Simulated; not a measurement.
# V4Ga10, PBE: a self-consistent calculation at fixed positions

Program: an electronic-structure code (development build), plane waves with its own PAW datasets. The cell is strained, with displaced atoms. It was generated, and needn't be a real material.

## Input

Lengths are in Å, energies in eV and positions fractional. Keys for the starting density, mixing and convergence are left out.

```yaml
crystal:
  lattice:
    - [8.777874, -0.052804, -0.060481]
    - [-0.052804, 8.807806, 0.051114]
    - [-0.018162, 0.015349, 2.610228]
  atoms:
    - { symbol: V, position: [0.303563, 0.821012, 0.531249] }
    - { symbol: V, position: [0.188594, 0.305696, 0.510213] }
    - { symbol: V, position: [0.683514, 0.179057, 0.556743] }
    - { symbol: V, position: [0.815664, 0.676626, 0.5507] }
    - { symbol: Ga, position: [0.303793, 0.577123, 0.957123] }
    - { symbol: Ga, position: [0.441248, 0.290068, 0.962057] }
    - { symbol: Ga, position: [0.70753, 0.435724, 0.976059] }
    - { symbol: Ga, position: [0.576496, 0.701359, 0.956213] }
    - { symbol: Ga, position: [0.791287, 0.935668, 0.981483] }
    - { symbol: Ga, position: [0.931126, 0.213676, 0.966708] }
    - { symbol: Ga, position: [0.183993, 0.069983, 0.970146] }
    - { symbol: Ga, position: [0.067772, 0.795974, 0.99417] }
    - { symbol: Ga, position: [0.497432, 0.978991, 0.009101] }
    - { symbol: Ga, position: [0.014785, 0.497815, 0.972712] }
kpoints:
  mp_grid: { grid: [2, 2, 7], shift: [0.0, 0.5, 0.5] }
magnetization:
  spin_polarized: false
scf:
  occupations: { method: fermi_dirac }
  lower_state_search: "off"
hamiltonian:
  pseudopotentials: { kind: paw }
  xc: pbe
basis:
  ecutwfc: 420
```

## Result

- Free energy: -49481.3211 eV per cell, -3534.3801 eV per atom (its zero depends on the PAW datasets)
- Energy extrapolated to zero smearing: -49481.2030 eV per cell
- Valence electrons: 182
- k-points at the start of the run: 14
- Spin: not polarised

Electrons near each atom are the smooth valence density's integral over a sphere (radii in Å: V 1.40, Ga 1.40). The spheres may overlap, only waves up to 11 Å⁻¹ are summed, and the values aren't ionic charges.

| Atom | Electrons |
|---|---|
| V 1 | 12.62 |
| V 2 | 12.56 |
| V 3 | 12.54 |
| V 4 | 12.57 |
| Ga 5 | 12.37 |
| Ga 6 | 12.34 |
| Ga 7 | 12.41 |
| Ga 8 | 12.50 |
| Ga 9 | 12.38 |
| Ga 10 | 12.47 |
| Ga 11 | 12.45 |
| Ga 12 | 12.48 |
| Ga 13 | 12.43 |
| Ga 14 | 12.46 |

Long-wave Fourier components of the smooth valence density, as its integral over the cell times exp(-iG·r), in electrons:

| h k l | d, Å | Re | Im |
|---|---|---|---|
| 0 1 0 | 8.807 | 0.58 | 1.04 |
| 1 0 0 | 8.777 | 1.23 | 0.38 |
| 1 -1 0 | 6.254 | -6.51 | 0.67 |
| 1 1 0 | 6.180 | -5.33 | -2.78 |
| 0 2 0 | 4.403 | -15.4 | 0.05 |
| 2 0 0 | 4.388 | -14.5 | -5.30 |
| 1 -2 0 | 3.955 | -6.69 | 3.33 |
| 2 -1 0 | 3.946 | 5.49 | -0.10 |
| 1 2 0 | 3.917 | 6.48 | 0.49 |
| 2 1 0 | 3.909 | -5.84 | -3.52 |
| 2 -2 0 | 3.127 | -4.63 | -3.66 |
| 2 2 0 | 3.090 | -6.89 | 1.91 |
| 0 3 0 | 2.936 | 0.42 | 8.17 |
| 3 0 0 | 2.926 | -1.77 | -4.59 |

This state isn't known to be the ground state.
